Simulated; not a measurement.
# AlN, a composed functional: a self-consistent calculation at fixed positions

Program: an electronic-structure code (development build), plane waves with its own PAW datasets. The cell is a known structure type with other elements put in, at an estimated volume. It was generated, and needn't be a real material.

## Input

Lengths are in Å, energies in eV and positions fractional. Keys for the starting density, mixing and convergence are left out.

```yaml
crystal:
  lattice:
    - [0.0, 2.153151, 2.153151]
    - [2.153151, 0.0, 2.153151]
    - [2.153151, 2.153151, 0.0]
  atoms:
    - { symbol: Al, position: [0.0, 0.0, 0.0] }
    - { symbol: "N", position: [0.5, 0.5, 0.5] }
kpoints:
  mp_grid: { grid: [7, 7, 7], shift: [0.0, 0.0, 0.0] }
magnetization:
  spin_polarized: false
scf:
  occupations: { method: fermi_dirac }
  lower_state_search: "off"
hamiltonian:
  pseudopotentials: { kind: paw }
  xc: { exchange: { rpbe: 0.38, b88: 0.62 }, correlation: pbe }
basis:
  ecutwfc: 420
```

## Result

- Free energy: -927.4041 eV per cell, -463.7021 eV per atom (its zero depends on the PAW datasets)
- Energy extrapolated to zero smearing: -927.4041 eV per cell
- Valence electrons: 8
- k-points at the start of the run: 20
- Spin: not polarised

Electrons near each atom are the smooth valence density's integral over a sphere (radii in Å: Al 1.40, N 1.02). The spheres may overlap, only waves up to 11 Å⁻¹ are summed, and the values aren't ionic charges.

| Atom | Electrons |
|---|---|
| Al 1 | 2.50 |
| N 2 | 4.97 |

Long-wave Fourier components of the smooth valence density, as its integral over the cell times exp(-iG·r), in electrons:

| h k l | d, Å | Re | Im |
|---|---|---|---|
| 0 0 1 | 2.486 | -2.80 | 0.00 |
| 0 1 0 | 2.486 | -2.80 | 0.00 |
| 1 0 0 | 2.486 | -2.80 | 0.00 |
| 1 1 1 | 2.486 | -2.80 | 0.00 |
| 0 1 1 | 2.153 | 2.31 | 0.00 |
| 1 0 1 | 2.153 | 2.31 | 0.00 |
| 1 1 0 | 2.153 | 2.31 | 0.00 |
| 0 1 -1 | 1.522 | 0.91 | 0.00 |
| 1 0 -1 | 1.522 | 0.91 | 0.00 |
| 1 1 2 | 1.522 | 0.91 | 0.00 |
| 1 2 1 | 1.522 | 0.91 | 0.00 |
| 1 -1 0 | 1.522 | 0.91 | 0.00 |
| 2 1 1 | 1.522 | 0.91 | 0.00 |
| 0 1 2 | 1.298 | -0.64 | 0.00 |

This state isn't known to be the ground state.
